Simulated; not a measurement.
# O7As2Mg2, r2SCAN: a self-consistent calculation at fixed positions

Program: an electronic-structure code (development build), plane waves with its own PAW datasets. The cell is strained, with displaced atoms. It was generated, and needn't be a real material.

## Input

Lengths are in Å, energies in eV and positions fractional. Keys for the starting density, mixing and convergence are left out.

```yaml
crystal:
  lattice:
    - [3.273812, 4.270596, -0.018102]
    - [3.168216, -4.18887, 0.078443]
    - [1.075122, 0.066631, -4.61248]
  atoms:
    - { symbol: O, position: [0.396823, 0.041901, 0.275278] }
    - { symbol: O, position: [0.929677, 0.613918, 0.723699] }
    - { symbol: O, position: [0.629576, 0.940695, 0.706219] }
    - { symbol: O, position: [0.09353, 0.378433, 0.308023] }
    - { symbol: As, position: [0.230349, 0.267564, 0.079628] }
    - { symbol: As, position: [0.780306, 0.749483, 0.88028] }
    - { symbol: O, position: [0.422209, 0.419639, 0.782596] }
    - { symbol: O, position: [0.604745, 0.566645, 0.244665] }
    - { symbol: O, position: [0.005439, 0.985627, 0.985433] }
    - { symbol: Mg, position: [0.286395, 0.699662, 0.525712] }
    - { symbol: Mg, position: [0.711142, 0.287036, 0.501238] }
kpoints:
  mp_grid: { grid: [4, 4, 4], shift: [0.0, 0.0, 0.5] }
magnetization:
  spin_polarized: false
scf:
  occupations: { method: methfessel_paxton, width: 0.2648 }
  lower_state_search: "off"
hamiltonian:
  pseudopotentials: { kind: paw }
  xc: r2scan
basis:
  ecutwfc: 500
```

## Result

- Free energy: -17560.7292 eV per cell, -1596.4299 eV per atom (its zero depends on the PAW datasets)
- Energy extrapolated to zero smearing: -17560.7292 eV per cell
- Valence electrons: 92
- k-points at the start of the run: 32
- Spin: not polarised

Electrons near each atom are the smooth valence density's integral over a sphere (radii in Å: O 0.95, As 1.40, Mg 1.40). The spheres may overlap, only waves up to 11 Å⁻¹ are summed, and the values aren't ionic charges.

| Atom | Electrons |
|---|---|
| O 1 | 5.71 |
| O 2 | 6.43 |
| O 3 | 5.90 |
| O 4 | 6.17 |
| As 5 | 17.28 |
| As 6 | 18.02 |
| O 7 | 5.96 |
| O 8 | 5.73 |
| O 9 | 5.97 |
| Mg 10 | 9.59 |
| Mg 11 | 9.61 |

Long-wave Fourier components of the smooth valence density, as the integral over the cell of the density times exp(-iG·r), in electrons:

| h k l | d, Å | Re | Im |
|---|---|---|---|
| 1 0 0 | 5.093 | -2.62 | 0.45 |
| 0 1 0 | 4.999 | -7.80 | 0.39 |
| 0 0 1 | 4.621 | 4.39 | 4.16 |
| 1 -1 0 | 4.228 | 15.8 | -0.12 |
| 1 0 1 | 3.801 | -7.87 | -0.28 |
| 0 1 1 | 3.700 | -12.1 | -0.54 |
| 1 -1 1 | 3.156 | 37.0 | -0.22 |
| 0 1 -1 | 3.152 | 23.9 | -1.02 |
| 1 1 0 | 3.143 | -13.9 | 3.20 |
| 1 0 -1 | 3.138 | 24.7 | -3.65 |
| 1 -1 -1 | 3.084 | 33.6 | -3.57 |
| 1 1 1 | 2.910 | -34.5 | 1.27 |
| 2 -1 0 | 2.591 | 13.2 | 0.34 |
| 1 -2 0 | 2.554 | -3.83 | 0.19 |

This state isn't known to be the ground state.
